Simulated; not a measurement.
# LuSe2K, r2SCAN: a self-consistent calculation at fixed positions

Program: an electronic-structure code (development build), plane waves with its own PAW datasets. The cell is a known structure type with other elements put in, then strained and with its atoms displaced. It was generated, and needn't be a real material.

## Input

Lengths are in Å, energies in eV and positions fractional. Keys for the starting density, mixing and convergence are left out.

```yaml
crystal:
  lattice:
    - [2.051987, 3.534371, -0.006719]
    - [-2.051671, 3.534188, 0.021103]
    - [-0.053175, -2.340346, 7.801491]
  atoms:
    - { symbol: Lu, position: [0.467301, 0.538523, 0.481646] }
    - { symbol: Se, position: [0.230205, 0.215183, 0.697881] }
    - { symbol: Se, position: [0.823425, 0.763198, 0.310383] }
    - { symbol: K, position: [0.858019, 0.118857, 0.980409] }
kpoints:
  mp_grid: { grid: [5, 5, 3], shift: [0.5, 0.0, 0.5] }
magnetization:
  spin_polarized: false
scf:
  occupations: { method: fermi_dirac }
  lower_state_search: "off"
hamiltonian:
  pseudopotentials: { kind: paw }
  xc: r2scan
basis:
  ecutwfc: 500
```

## Result

- Free energy: -27249.7038 eV per cell, -6812.4260 eV per atom (its zero depends on the PAW datasets)
- Energy extrapolated to zero smearing: -27249.7038 eV per cell
- Valence electrons: 66
- k-points at the start of the run: 38
- Spin: not polarised

Electrons near each atom are the smooth valence density's integral over a sphere (radii in Å: Lu 1.40, Se 1.40, K 1.40). The spheres may overlap, only waves up to 11 Å⁻¹ are summed, and the values aren't ionic charges.

| Atom | Electrons |
|---|---|
| Lu 1 | 22.88 |
| Se 2 | 15.16 |
| Se 3 | 15.29 |
| K 4 | 7.86 |

Long-wave Fourier components of the smooth valence density, as its integral over the cell times exp(-iG·r), in electrons:

| h k l | d, Å | Re | Im |
|---|---|---|---|
| 0 0 1 | 7.806 | -25.6 | -1.36 |
| 0 0 2 | 3.903 | 5.52 | 6.93 |
| 0 1 0 | 3.516 | -10.2 | 0.82 |
| 1 0 0 | 3.504 | -7.69 | -0.50 |
| 1 1 -1 | 3.493 | -14.8 | 3.09 |
| 1 0 -1 | 3.405 | -1.15 | 8.96 |
| 1 1 0 | 3.387 | 2.56 | 2.29 |
| 0 1 -1 | 3.383 | -2.32 | -12.9 |
| 0 1 1 | 3.053 | 40.8 | -4.39 |
| 1 0 1 | 3.022 | 36.3 | 6.32 |
| 1 1 -2 | 3.020 | 43.0 | -6.09 |
| 1 0 -2 | 2.842 | -4.37 | 2.30 |
| 1 1 1 | 2.827 | 2.99 | -1.94 |
| 0 1 -2 | 2.810 | -1.12 | 4.90 |

This state isn't known to be the ground state.
